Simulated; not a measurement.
# YTe, r2SCAN: a self-consistent calculation at fixed positions

Program: an electronic-structure code (development build), plane waves with its own PAW datasets. The cell is strained, with displaced atoms. It was generated, and needn't be a real material.

## Input

Lengths are in Å, energies in eV and positions fractional. Keys for the starting density, mixing and convergence are left out.

```yaml
crystal:
  lattice:
    - [-0.063318, 2.983596, 3.012532]
    - [3.098768, -0.02703, 2.976244]
    - [3.10094, 2.94948, -0.029202]
  atoms:
    - { symbol: "Y", position: [0.987209, 0.068436, 0.991059] }
    - { symbol: Te, position: [0.515774, 0.501441, 0.40663] }
kpoints:
  mp_grid: { grid: [5, 5, 5], shift: [0.5, 0.0, 0.5] }
magnetization:
  spin_polarized: false
scf:
  occupations: { method: gaussian, width: 0.077 }
  lower_state_search: "off"
hamiltonian:
  pseudopotentials: { kind: paw }
  xc: r2scan
basis:
  ecutwfc: 500
```

## Result

- Free energy: -10856.8507 eV per cell, -5428.4253 eV per atom (its zero depends on the PAW datasets)
- Energy extrapolated to zero smearing: -10856.8498 eV per cell
- Valence electrons: 27
- k-points at the start of the run: 63
- Spin: not polarised

Electrons near each atom are the smooth valence density's integral over a sphere (radii in Å: Y 1.40, Te 1.40). The spheres may overlap, only waves up to 11 Å⁻¹ are summed, and the values aren't ionic charges.

| Atom | Electrons |
|---|---|
| Y 1 | 9.00 |
| Te 2 | 14.42 |

Long-wave Fourier components of the smooth valence density, as its integral over the cell times exp(-iG·r), in electrons:

| h k l | d, Å | Re | Im |
|---|---|---|---|
| 1 0 0 | 3.558 | -4.55 | 1.59 |
| 0 0 1 | 3.506 | -2.74 | -5.62 |
| 0 1 0 | 3.504 | -5.11 | -2.50 |
| 1 1 1 | 3.463 | -3.57 | -6.70 |
| 0 1 1 | 3.131 | 13.3 | 3.29 |
| 1 1 0 | 3.009 | 14.3 | -2.82 |
| 1 0 1 | 2.980 | 13.4 | 5.08 |
| 1 0 -1 | 2.193 | 8.54 | -4.18 |
| 1 -1 0 | 2.180 | 9.50 | 1.01 |
| 1 2 1 | 2.146 | 8.28 | 0.82 |
| 1 1 2 | 2.137 | 6.29 | 4.95 |
| 2 1 1 | 2.119 | 9.12 | 1.72 |
| 0 1 -1 | 2.115 | 8.14 | -5.10 |
| 1 -1 -1 | 1.894 | -1.95 | 4.47 |

This state isn't known to be the ground state.
